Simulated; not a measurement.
# YGa2, a composed functional: a self-consistent calculation at fixed positions

Program: an electronic-structure code (development build), plane waves with its own PAW datasets. The cell is a crystal's, with a point defect. It was generated, and needn't be a real material.

## Input

Lengths are in Å, energies in eV and positions fractional. Keys for the starting density, mixing and convergence are left out.

```yaml
crystal:
  lattice:
    - [4.150412, -0.040046, 0.05247]
    - [2.125752, -5.401477, 0.091379]
    - [-0.049677, 0.048864, -3.945072]
  atoms:
    - { symbol: "Y", position: [0.136016, 0.745732, 0.74704] }
    - { symbol: Ga, position: [0.389161, 0.158898, 0.781307] }
    - { symbol: Ga, position: [0.597584, 0.816506, 0.2097] }
kpoints:
  mp_grid: { grid: [5, 4, 5], shift: [0.5, 0.5, 0.0] }
magnetization:
  spin_polarized: false
scf:
  occupations: { method: fermi_dirac }
  lower_state_search: "off"
hamiltonian:
  pseudopotentials: { kind: paw }
  xc: { exchange: r2scan, correlation: pbesol }
basis:
  ecutwfc: 500
```

## Result

- Free energy: -11456.8744 eV per cell, -3818.9581 eV per atom (its zero depends on the PAW datasets)
- Energy extrapolated to zero smearing: -11456.8295 eV per cell
- Valence electrons: 37
- k-points at the start of the run: 50
- Spin: not polarised

Electrons near each atom are the smooth valence density's integral over a sphere (radii in Å: Y 1.40, Ga 1.40). The spheres may overlap, only waves up to 11 Å⁻¹ are summed, and the values aren't ionic charges.

| Atom | Electrons |
|---|---|
| Y 1 | 8.86 |
| Ga 2 | 11.84 |
| Ga 3 | 12.17 |

Long-wave Fourier components of the smooth valence density, as its integral over the cell times exp(-iG·r), in electrons:

| h k l | d, Å | Re | Im |
|---|---|---|---|
| 0 1 0 | 5.380 | 10.6 | 9.19 |
| 0 0 1 | 3.943 | 4.53 | 6.69 |
| 1 1 0 | 3.895 | -13.7 | 2.22 |
| 1 0 0 | 3.847 | -11.9 | -5.61 |
| 0 1 -1 | 3.218 | -8.51 | -0.56 |
| 0 1 1 | 3.144 | 12.4 | 1.64 |
| 1 1 -1 | 2.817 | 6.62 | -3.21 |
| 1 0 -1 | 2.774 | -17.1 | -3.12 |
| 1 2 0 | 2.739 | -4.52 | 3.02 |
| 1 0 1 | 2.734 | 10.6 | 3.50 |
| 1 1 1 | 2.728 | -13.5 | 1.68 |
| 0 2 0 | 2.690 | -14.0 | -1.33 |
| 1 -1 0 | 2.689 | -0.91 | -3.00 |
| 1 2 -1 | 2.287 | 17.0 | 4.93 |

This state isn't known to be the ground state.
